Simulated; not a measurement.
# F6Rb2Co, r2SCAN: a self-consistent calculation at fixed positions

Program: an electronic-structure code (development build), plane waves with its own PAW datasets. The cell matches entry 1532030 of the Crystallography Open Database, at 0.991 times its volume per atom.

## Input

Lengths are in Å, energies in eV and positions fractional. Keys for the starting density, mixing and convergence are left out.

```yaml
crystal:
  lattice:
    - [0.0, 4.216902, 4.216902]
    - [4.216902, 0.0, 4.216902]
    - [4.216902, 4.216902, 0.0]
  atoms:
    - { symbol: F, position: [0.805, 0.195, 0.195] }
    - { symbol: F, position: [0.195, 0.805, 0.195] }
    - { symbol: F, position: [0.195, 0.805, 0.805] }
    - { symbol: F, position: [0.805, 0.195, 0.805] }
    - { symbol: F, position: [0.195, 0.195, 0.805] }
    - { symbol: F, position: [0.805, 0.805, 0.195] }
    - { symbol: Rb, position: [0.25, 0.25, 0.25] }
    - { symbol: Rb, position: [0.75, 0.75, 0.75] }
    - { symbol: Co, position: [0.0, 0.0, 0.0] }
kpoints:
  mp_grid: { grid: [4, 4, 4], shift: [0.0, 0.0, 0.0] }
magnetization:
  spin_polarized: false
scf:
  occupations: { method: gaussian, width: 0.2053 }
  lower_state_search: "off"
hamiltonian:
  pseudopotentials: { kind: paw }
  xc: r2scan
basis:
  ecutwfc: 500
```

## Result

- Free energy: -16549.5243 eV per cell, -1838.8360 eV per atom (its zero depends on the PAW datasets)
- Energy extrapolated to zero smearing: -16549.4183 eV per cell
- Valence electrons: 77
- k-points at the start of the run: 8
- Spin: not polarised

Electrons near each atom are the smooth valence density's integral over a sphere (radii in Å: F 0.96, Rb 1.40, Co 1.39). The spheres may overlap, only waves up to 11 Å⁻¹ are summed, and the values aren't ionic charges.

| Atom | Electrons |
|---|---|
| F 1 | 6.85 |
| F 2 | 6.85 |
| F 3 | 6.85 |
| F 4 | 6.85 |
| F 5 | 6.85 |
| F 6 | 6.85 |
| Rb 7 | 7.47 |
| Rb 8 | 7.47 |
| Co 9 | 22.22 |

Long-wave Fourier components of the smooth valence density, as its integral over the cell times exp(-iG·r), in electrons:

| h k l | d, Å | Re | Im |
|---|---|---|---|
| 0 0 1 | 4.869 | 27.7 | 0.00 |
| 0 1 0 | 4.869 | 27.7 | 0.00 |
| 1 0 0 | 4.869 | 27.7 | 0.00 |
| 1 1 1 | 4.869 | 27.7 | 0.00 |
| 0 1 1 | 4.217 | 17.7 | 0.00 |
| 1 0 1 | 4.217 | 17.7 | 0.00 |
| 1 1 0 | 4.217 | 17.7 | 0.00 |
| 1 2 1 | 2.982 | 14.5 | 0.00 |
| 2 1 1 | 2.982 | 14.5 | 0.00 |
| 0 1 -1 | 2.982 | 14.5 | 0.00 |
| 1 0 -1 | 2.982 | 14.5 | 0.00 |
| 1 1 2 | 2.982 | 14.5 | 0.00 |
| 1 -1 0 | 2.982 | 14.5 | 0.00 |
| 0 1 2 | 2.543 | 9.37 | 0.00 |

This state isn't known to be the ground state.
